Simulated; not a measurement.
# F8Ba2Cu2, PBE: a self-consistent calculation at fixed positions

Program: an electronic-structure code (development build), plane waves with its own PAW datasets. The cell is a slab in vacuum. It was generated, and needn't be a real material.

## Input

Lengths are in Å, energies in eV and positions fractional. Keys for the starting density, mixing and convergence are left out.

```yaml
crystal:
  lattice:
    - [4.390513, 0.0, 0.0]
    - [0.019114, -5.455207, 0.0]
    - [0.0, 0.0, 16.426549]
  atoms:
    - { symbol: F, position: [0.256085, 0.965913, 0.268642] }
    - { symbol: F, position: [0.219221, 0.46715, 0.150146] }
    - { symbol: F, position: [0.722217, 0.657104, 0.224969] }
    - { symbol: F, position: [0.746807, 0.172536, 0.194432] }
    - { symbol: F, position: [0.744547, 0.760033, 0.37696] }
    - { symbol: F, position: [0.760181, 0.255649, 0.046752] }
    - { symbol: F, position: [0.75634, 0.241321, 0.354622] }
    - { symbol: F, position: [0.757907, 0.749375, 0.065415] }
    - { symbol: Ba, position: [0.266037, 0.006369, 0.095401] }
    - { symbol: Ba, position: [0.232264, 0.50604, 0.324942] }
    - { symbol: Cu, position: [0.750406, 0.977002, 0.290042] }
    - { symbol: Cu, position: [0.756431, 0.496361, 0.135429] }
kpoints:
  mp_grid: { grid: [4, 4, 1], shift: [0.5, 0.5, 0.0] }
magnetization:
  spin_polarized: false
scf:
  occupations: { method: fermi_dirac }
  lower_state_search: "off"
hamiltonian:
  pseudopotentials: { kind: paw }
  xc: pbe
basis:
  ecutwfc: 420
```

## Result

- Free energy: -31624.7071 eV per cell, -2635.3923 eV per atom (its zero depends on the PAW datasets)
- Energy extrapolated to zero smearing: -31624.6258 eV per cell
- Valence electrons: 114
- k-points at the start of the run: 8
- Spin: not polarised

Electrons near each atom are the smooth valence density's integral over a sphere (radii in Å: F 0.96, Ba 1.40, Cu 1.40). The spheres may overlap, only waves up to 11 Å⁻¹ are summed, and the values aren't ionic charges.

| Atom | Electrons |
|---|---|
| F 1 | 6.69 |
| F 2 | 6.70 |
| F 3 | 6.80 |
| F 4 | 6.73 |
| F 5 | 6.71 |
| F 6 | 6.69 |
| F 7 | 6.75 |
| F 8 | 6.75 |
| Ba 9 | 7.34 |
| Ba 10 | 7.34 |
| Cu 11 | 19.36 |
| Cu 12 | 19.71 |

Long-wave Fourier components of the smooth valence density, as the integral over the cell of the density times exp(-iG·r), in electrons:

| h k l | d, Å | Re | Im |
|---|---|---|---|
| 0 0 1 | 16.427 | 21.8 | -87.3 |
| 0 0 2 | 8.213 | -31.8 | -17.0 |
| 0 0 3 | 5.476 | 7.00 | -8.07 |
| 0 1 0 | 5.455 | -0.18 | 1.75 |
| 0 1 1 | 5.177 | -9.41 | -6.70 |
| 0 1 -1 | 5.177 | -14.4 | -1.87 |
| 0 1 2 | 4.544 | -14.5 | 18.3 |
| 0 1 -2 | 4.544 | -5.37 | -24.5 |
| 1 0 0 | 4.391 | 1.28 | 46.9 |
| 1 0 1 | 4.242 | 35.2 | 7.63 |
| 1 0 -1 | 4.242 | -33.4 | 8.84 |
| 0 0 4 | 4.107 | -15.6 | -22.3 |
| 1 0 2 | 3.872 | 5.37 | -10.1 |
| 1 0 -2 | 3.872 | -3.76 | -8.35 |

This state isn't known to be the ground state.
